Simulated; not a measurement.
# B2Re6, PBE: a self-consistent calculation at fixed positions

Program: an electronic-structure code (development build), plane waves with its own PAW datasets. The cell is disordered. It was generated, and needn't be a real material.

## Input

Lengths are in Å, energies in eV and positions fractional. Keys for the starting density, mixing and convergence are left out.

```yaml
crystal:
  lattice:
    - [5.956382, 0.726436, -0.217419]
    - [-0.048733, 3.929334, 0.203671]
    - [-0.439188, -0.326847, 4.249476]
  atoms:
    - { symbol: B, position: [0.893914, 0.237548, 0.375523] }
    - { symbol: B, position: [0.175664, 0.560753, 0.016867] }
    - { symbol: Re, position: [0.652184, 0.949543, 0.487922] }
    - { symbol: Re, position: [0.523854, 0.468678, 0.18753] }
    - { symbol: Re, position: [0.045299, 0.68608, 0.506738] }
    - { symbol: Re, position: [0.393255, 0.97622, 0.868512] }
    - { symbol: Re, position: [0.790158, 0.432855, 0.80875] }
    - { symbol: Re, position: [0.233501, 0.146256, 0.334608] }
kpoints:
  mp_grid: { grid: [3, 5, 4], shift: [0.5, 0.0, 0.5] }
magnetization:
  spin_polarized: false
scf:
  occupations: { method: fermi_dirac }
  lower_state_search: "off"
hamiltonian:
  pseudopotentials: { kind: paw }
  xc: pbe
basis:
  ecutwfc: 420
```

## Result

- Free energy: -65510.7800 eV per cell, -8188.8475 eV per atom (its zero depends on the PAW datasets)
- Energy extrapolated to zero smearing: -65510.6920 eV per cell
- Valence electrons: 96
- k-points at the start of the run: 30
- Spin: not polarised

Electrons near each atom are the smooth valence density's integral over a sphere (radii in Å: B 1.15, Re 1.40). The spheres may overlap, only waves up to 11 Å⁻¹ are summed, and the values aren't ionic charges.

| Atom | Electrons |
|---|---|
| B 1 | 3.69 |
| B 2 | 3.26 |
| Re 3 | 14.93 |
| Re 4 | 14.84 |
| Re 5 | 14.54 |
| Re 6 | 14.52 |
| Re 7 | 14.24 |
| Re 8 | 14.94 |

Long-wave Fourier components of the smooth valence density, as its integral over the cell times exp(-iG·r), in electrons:

| h k l | d, Å | Re | Im |
|---|---|---|---|
| 1 0 0 | 5.907 | -10.1 | -0.20 |
| 0 0 1 | 4.238 | -11.3 | -3.33 |
| 0 1 0 | 3.912 | 1.16 | -1.43 |
| 1 0 -1 | 3.708 | -2.49 | -7.41 |
| 1 1 0 | 3.431 | -9.93 | -6.67 |
| 1 0 1 | 3.229 | -20.6 | 1.58 |
| 1 -1 0 | 3.115 | -7.22 | -14.6 |
| 2 0 0 | 2.954 | -1.80 | -4.05 |
| 0 1 -1 | 2.886 | -2.59 | -7.34 |
| 0 1 1 | 2.863 | -14.1 | -4.58 |
| 1 1 -1 | 2.794 | 2.61 | -8.78 |
| 2 0 -1 | 2.607 | 11.5 | 18.9 |
| 1 -1 -1 | 2.599 | -3.81 | 14.6 |
| 1 1 1 | 2.555 | 13.9 | -16.9 |

This state isn't known to be the ground state.
